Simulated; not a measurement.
# Cu2ZnSnS4, HSE06: a self-consistent calculation at fixed positions

Program: an electronic-structure code (development build), plane waves with its own PAW datasets. The cell is strained, with displaced atoms. It was generated, and needn't be a real material.

## Input

Lengths are in Å, energies in eV and positions fractional. Keys for the starting density, mixing and convergence are left out.

```yaml
crystal:
  lattice:
    - [0.001897, 5.448794, 0.00021]
    - [5.447833, 0.001897, 0.000905]
    - [2.723962, 2.725136, -5.439024]
  atoms:
    - { symbol: Cu, position: [0.995258, 0.995391, 0.012799] }
    - { symbol: Cu, position: [0.743224, 0.250056, 0.507596] }
    - { symbol: Zn, position: [0.25263, 0.750454, 0.495434] }
    - { symbol: Sn, position: [0.491743, 0.495851, 0.994028] }
    - { symbol: S, position: [0.386039, 0.884225, 0.742689] }
    - { symbol: S, position: [0.115668, 0.120604, 0.255217] }
    - { symbol: S, position: [0.894877, 0.368771, 0.736607] }
    - { symbol: S, position: [0.630933, 0.634396, 0.253449] }
kpoints:
  mp_grid: { grid: [2, 2, 2], shift: [0, 0, 0] }
magnetization:
  spin_polarized: false
scf:
  occupations: { method: fermi_dirac, width: 0.0237 }
hamiltonian:
  pseudopotentials: { kind: paw }
  xc: hse06
basis:
  ecutwfc: 420
```

## Result

The hybrid ran on the mesh above. Its free energy and density were then corrected to a 4×4×4 mesh, by adding the change that a PBE run showed between the two meshes.

- Free energy: -26210.3619 eV per cell, -3276.2952 eV per atom (its zero depends on the PAW datasets)
- Valence electrons: 88
- k-points at the start of the run: 8
- Spin: not polarised

Electrons near each atom are the smooth valence density's integral over a sphere (radii in Å: Cu 1.40, Zn 1.40, Sn 1.40, S 1.32). The spheres may overlap, only waves up to 11 Å⁻¹ are summed, and the values aren't ionic charges.

| Atom | Electrons |
|---|---|
| Cu 1 | 18.66 |
| Cu 2 | 18.73 |
| Zn 3 | 11.42 |
| Sn 4 | 12.34 |
| S 5 | 5.49 |
| S 6 | 5.49 |
| S 7 | 5.44 |
| S 8 | 5.45 |

Long-wave Fourier components of the smooth valence density, as its integral over the cell times exp(-iG·r), in electrons:

| h k l | d, Å | Re | Im |
|---|---|---|---|
| 0 0 1 | 5.440 | -0.01 | -0.46 |
| 1 0 0 | 4.872 | 5.70 | 6.88 |
| 0 1 0 | 4.872 | 6.74 | -6.63 |
| 1 0 1 | 4.872 | 6.27 | -8.86 |
| 0 1 1 | 4.871 | 7.87 | 5.44 |
| 1 1 1 | 3.854 | 0.09 | 0.69 |
| 1 -1 0 | 3.851 | 0.20 | 0.55 |
| 1 1 0 | 3.145 | 46.2 | -9.40 |
| 1 1 2 | 3.144 | 46.9 | 10.7 |
| 1 -1 1 | 3.143 | 46.6 | -12.0 |
| 1 -1 -1 | 3.143 | 47.3 | 13.4 |
| 0 1 -1 | 3.019 | 5.34 | 8.02 |
| 1 0 -1 | 3.019 | 7.88 | -4.67 |
| 1 0 2 | 3.019 | 7.61 | 3.12 |

This state isn't known to be the ground state.
